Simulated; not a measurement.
# K2Sb2O6, a composed functional: a self-consistent calculation at fixed positions

Program: an electronic-structure code (development build), plane waves with its own PAW datasets. The cell is strained, with displaced atoms. It was generated, and needn't be a real material.

## Input

Lengths are in Å, energies in eV and positions fractional. Keys for the starting density, mixing and convergence are left out.

```yaml
crystal:
  lattice:
    - [2.113898, -4.867182, 0.028735]
    - [2.113203, -1.962116, -4.510225]
    - [4.730343, 4.873225, -0.023766]
  atoms:
    - { symbol: K, position: [0.716948, 0.639643, 0.063223] }
    - { symbol: K, position: [0.30516, 0.361997, 0.938605] }
    - { symbol: Sb, position: [0.336972, 0.826869, 0.494171] }
    - { symbol: Sb, position: [0.676542, 0.161759, 0.533139] }
    - { symbol: O, position: [0.742298, 0.771629, 0.659438] }
    - { symbol: O, position: [0.169116, 0.079301, 0.65893] }
    - { symbol: O, position: [0.434709, 0.497614, 0.658272] }
    - { symbol: O, position: [0.247424, 0.231508, 0.347912] }
    - { symbol: O, position: [0.857408, 0.924451, 0.341894] }
    - { symbol: O, position: [0.535219, 0.53826, 0.329421] }
kpoints:
  mp_grid: { grid: [4, 4, 3], shift: [0.0, 0.0, 0.0] }
magnetization:
  spin_polarized: false
scf:
  occupations: { method: fermi_dirac }
  lower_state_search: "off"
hamiltonian:
  pseudopotentials: { kind: paw }
  xc:
    exchange: { pbe: { weight: 1.0, kappa: 1.084, mu: 0.1402 } }
    correlation: pbesol
basis:
  ecutwfc: 420
```

## Result

- Free energy: -19268.5288 eV per cell, -1926.8529 eV per atom (its zero depends on the PAW datasets)
- Energy extrapolated to zero smearing: -19268.5287 eV per cell
- Valence electrons: 84
- k-points at the start of the run: 26
- Spin: not polarised

Electrons near each atom are the smooth valence density's integral over a sphere (radii in Å: K 1.40, Sb 1.40, O 0.95). The spheres may overlap, only waves up to 11 Å⁻¹ are summed, and the values aren't ionic charges.

| Atom | Electrons |
|---|---|
| K 1 | 7.92 |
| K 2 | 7.92 |
| Sb 3 | 14.47 |
| Sb 4 | 13.64 |
| O 5 | 5.78 |
| O 6 | 5.72 |
| O 7 | 5.85 |
| O 8 | 5.70 |
| O 9 | 5.68 |
| O 10 | 5.70 |

Long-wave Fourier components of the smooth valence density, as its integral over the cell times exp(-iG·r), in electrons:

| h k l | d, Å | Re | Im |
|---|---|---|---|
| 0 0 1 | 6.082 | -29.5 | 1.88 |
| 0 1 0 | 4.523 | 2.64 | 1.54 |
| 1 0 -1 | 4.475 | 5.29 | 2.58 |
| 1 1 0 | 4.471 | 4.17 | -0.06 |
| 0 1 1 | 4.159 | -16.0 | 0.30 |
| 1 0 0 | 4.146 | -18.1 | -0.79 |
| 1 1 -1 | 4.086 | -14.9 | 0.73 |
| 0 1 -1 | 3.261 | -17.9 | -1.72 |
| 1 1 1 | 3.258 | -16.5 | 0.89 |
| 1 0 -2 | 3.232 | -18.6 | -1.99 |
| 0 0 2 | 3.041 | 12.5 | -3.14 |
| 1 0 1 | 2.881 | 10.0 | -0.40 |
| 0 1 2 | 2.877 | 9.09 | -1.05 |
| 1 1 -2 | 2.842 | 9.44 | 0.89 |

This state isn't known to be the ground state.
